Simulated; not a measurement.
# WCl, r2SCAN: a self-consistent calculation at fixed positions

Program: an electronic-structure code (development build), plane waves with its own PAW datasets. The cell is a known structure type with other elements put in, at an estimated volume. It was generated, and needn't be a real material.

## Input

Lengths are in Å, energies in eV and positions fractional. Keys for the starting density, mixing and convergence are left out.

```yaml
crystal:
  lattice:
    - [3.5828107, 0.0, 0.0]
    - [-1.79140535, 3.10280791, 0.0]
    - [0.0, 0.0, 3.50616224]
  atoms:
    - { symbol: W, position: [0.0, 0.0, 0.0] }
    - { symbol: Cl, position: [0.6667, 0.3333, 0.5] }
kpoints:
  mp_grid: { grid: [6, 6, 5], shift: [0.0, 0.0, 0.0] }
magnetization:
  spin_polarized: false
scf:
  occupations: { method: fermi_dirac }
  lower_state_search: "off"
hamiltonian:
  pseudopotentials: { kind: paw }
  xc: r2scan
basis:
  ecutwfc: 500
```

## Result

- Free energy: -11476.7802 eV per cell, -5738.3901 eV per atom (its zero depends on the PAW datasets)
- Energy extrapolated to zero smearing: -11476.7156 eV per cell
- Valence electrons: 21
- k-points at the start of the run: 39
- Spin: not polarised

Electrons near each atom are the smooth valence density's integral over a sphere (radii in Å: W 1.40, Cl 1.28). The spheres may overlap, only waves up to 11 Å⁻¹ are summed, and the values aren't ionic charges.

| Atom | Electrons |
|---|---|
| W 1 | 12.05 |
| Cl 2 | 6.32 |

Long-wave Fourier components of the smooth valence density, as its integral over the cell times exp(-iG·r), in electrons:

| h k l | d, Å | Re | Im |
|---|---|---|---|
| 0 0 1 | 3.506 | 4.48 | 0.00 |
| 0 1 0 | 3.103 | 5.76 | -3.03 |
| 1 0 0 | 3.103 | 5.76 | 3.03 |
| 1 -1 0 | 3.103 | 5.76 | -3.03 |
| 0 1 1 | 2.324 | 6.23 | 1.88 |
| 0 1 -1 | 2.324 | 6.23 | 1.88 |
| 1 0 1 | 2.324 | 6.23 | -1.88 |
| 1 0 -1 | 2.324 | 6.23 | -1.88 |
| 1 -1 1 | 2.324 | 6.23 | 1.88 |
| 1 -1 -1 | 2.324 | 6.23 | 1.88 |
| 1 1 0 | 1.791 | 4.03 | 0.00 |
| 1 -2 0 | 1.791 | 4.03 | 0.00 |
| 2 -1 0 | 1.791 | 4.03 | 0.00 |
| 0 0 2 | 1.753 | 3.81 | 0.00 |

This state isn't known to be the ground state.
